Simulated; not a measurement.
# Ni2InZr, HSE06: a self-consistent calculation at fixed positions

Program: an electronic-structure code (development build), plane waves with its own PAW datasets. The cell is a known structure type with other elements put in, at an estimated volume. It was generated, and needn't be a real material.

## Input

Lengths are in Å, energies in eV and positions fractional. Keys for the starting density, mixing and convergence are left out.

```yaml
crystal:
  lattice:
    - [0.0, 3.093095, 3.093095]
    - [3.093095, 0.0, 3.093095]
    - [3.093095, 3.093095, 0.0]
  atoms:
    - { symbol: Ni, position: [0.25, 0.25, 0.25], spin: 2.0 }
    - { symbol: Ni, position: [0.75, 0.75, 0.75], spin: 2.0 }
    - { symbol: In, position: [0.0, 0.0, 0.0], spin: 0.0 }
    - { symbol: Zr, position: [0.5, 0.5, 0.5], spin: 0.0 }
kpoints:
  mp_grid: { grid: [5, 5, 5], shift: [0, 0, 0] }
magnetization:
  spin_polarized: true
scf:
  occupations: { method: gaussian, width: 0.1068 }
hamiltonian:
  pseudopotentials: { kind: paw }
  xc: hse06
basis:
  ecutwfc: 420
```

## Result

- Free energy: -21465.0323 eV per cell, -5366.2581 eV per atom (its zero depends on the PAW datasets)
- Energy extrapolated to zero smearing: -21465.0309 eV per cell
- Valence electrons: 61
- k-points at the start of the run: 10
- Spin: collinear
- Total spin moment of the cell: about 1.2 μB

Electrons near each atom are the smooth valence density's integral over a sphere (radii in Å: Ni 1.38, In 1.40, Zr 1.40). The spheres may overlap, only waves up to 11 Å⁻¹ are summed, and the values aren't ionic charges. The spin moments are the program's own, from other spheres that don't overlap.

| Atom | Electrons | Spin moment, μB |
|---|---|---|
| Ni 1 | 17.91 | 0.68 |
| Ni 2 | 17.91 | 0.68 |
| In 3 | 11.74 | 0.01 |
| Zr 4 | 10.06 | -0.03 |

Long-wave Fourier components of the smooth valence density, as its integral over the cell times exp(-iG·r), in electrons:

| h k l | d, Å | Re | Im |
|---|---|---|---|
| 0 1 0 | 3.572 | 1.65 | 0.00 |
| 1 0 0 | 3.572 | 1.65 | 0.00 |
| 1 1 1 | 3.572 | 1.65 | 0.00 |
| 0 0 1 | 3.572 | 1.65 | 0.00 |
| 1 1 0 | 3.093 | -13.9 | 0.00 |
| 0 1 1 | 3.093 | -13.8 | 0.00 |
| 1 0 1 | 3.093 | -13.9 | 0.00 |
| 1 -1 0 | 2.187 | 31.5 | 0.00 |
| 0 1 -1 | 2.187 | 31.6 | 0.00 |
| 1 0 -1 | 2.187 | 31.5 | 0.00 |
| 1 1 2 | 2.187 | 31.5 | 0.00 |
| 1 2 1 | 2.187 | 31.5 | 0.00 |
| 2 1 1 | 2.187 | 31.6 | 0.00 |
| 2 2 1 | 1.865 | 1.56 | 0.00 |

This state isn't known to be the ground state.
